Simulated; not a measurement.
# Hg2Ti2Re2Se6, PBE with spin-orbit coupling: a self-consistent calculation at fixed positions

Program: an electronic-structure code (development build), plane waves with its own PAW datasets. The cell is a known structure type with other elements put in, then strained and with its atoms displaced. It was generated, and needn't be a real material.

## Input

Lengths are in Å, energies in eV and positions fractional. Keys for the starting density, mixing and convergence are left out.

```yaml
crystal:
  lattice:
    - [3.879771, 0.030498, -0.015385]
    - [1.884198, -7.02153, 0.041675]
    - [0.03988, 0.070079, -10.046937]
  atoms:
    - { symbol: Hg, position: [0.463611, 0.078532, 0.754664] }
    - { symbol: Hg, position: [0.540812, 0.916588, 0.262303] }
    - { symbol: Ti, position: [0.973568, 0.984416, 0.016475] }
    - { symbol: Ti, position: [0.000614, 0.994271, 0.506103] }
    - { symbol: Re, position: [0.717347, 0.501186, 0.747562] }
    - { symbol: Re, position: [0.249415, 0.490209, 0.24209] }
    - { symbol: Se, position: [0.372582, 0.25617, 0.961609] }
    - { symbol: Se, position: [0.636918, 0.763455, 0.445764] }
    - { symbol: Se, position: [0.642747, 0.751847, 0.048502] }
    - { symbol: Se, position: [0.332323, 0.259091, 0.54113] }
    - { symbol: Se, position: [0.082119, 0.870593, 0.750176] }
    - { symbol: Se, position: [0.928785, 0.127086, 0.253678] }
kpoints:
  mp_grid: { grid: [5, 3, 2], shift: [0.5, 0.0, 0.5] }
magnetization:
  noncollinear: true
  spin_orbit: true
scf:
  occupations: { method: fermi_dirac }
hamiltonian:
  pseudopotentials: { kind: paw_fr }
  xc: pbe
basis:
  ecutwfc: 420
```

## Result

- Free energy: -87300.7718 eV per cell, -7275.0643 eV per atom (its zero depends on the PAW datasets)
- Energy extrapolated to zero smearing: -87300.4728 eV per cell
- Valence electrons: 190
- k-points at the start of the run: 15
- Spin: spinor wavefunctions, with every site's spin moment under 0.01 μB

Electrons near each atom are the smooth valence density's integral over a sphere (radii in Å: Hg 1.40, Ti 1.40, Re 1.40, Se 1.40). The spheres may overlap, only waves up to 11 Å⁻¹ are summed, and the values aren't ionic charges.

| Atom | Electrons |
|---|---|
| Hg 1 | 19.01 |
| Hg 2 | 19.26 |
| Ti 3 | 10.85 |
| Ti 4 | 10.86 |
| Re 5 | 12.92 |
| Re 6 | 12.95 |
| Se 7 | 15.02 |
| Se 8 | 15.47 |
| Se 9 | 15.15 |
| Se 10 | 15.00 |
| Se 11 | 15.26 |
| Se 12 | 15.27 |

Long-wave Fourier components of the smooth valence density, as its integral over the cell times exp(-iG·r), in electrons:

| h k l | d, Å | Re | Im |
|---|---|---|---|
| 0 0 1 | 10.046 | -0.58 | -2.80 |
| 0 1 0 | 7.036 | 46.8 | 1.28 |
| 0 1 -1 | 5.801 | -13.7 | 1.36 |
| 0 1 1 | 5.726 | 9.34 | -1.27 |
| 0 0 2 | 5.023 | -18.6 | 0.28 |
| 0 1 -2 | 4.115 | -4.38 | -3.58 |
| 0 1 2 | 4.061 | -6.99 | 2.04 |
| 1 0 0 | 3.755 | -22.0 | 0.28 |
| 1 1 0 | 3.725 | -25.3 | 2.81 |
| 1 0 1 | 3.530 | 7.86 | 0.71 |
| 0 2 0 | 3.518 | 1.23 | 8.22 |
| 1 0 -1 | 3.504 | -11.5 | 4.06 |
| 1 1 1 | 3.497 | -2.45 | 8.32 |
| 1 1 -1 | 3.488 | 6.11 | 1.04 |

A later search on this cell and these settings reached a state 169 meV per atom lower, so the state above isn't the ground state.
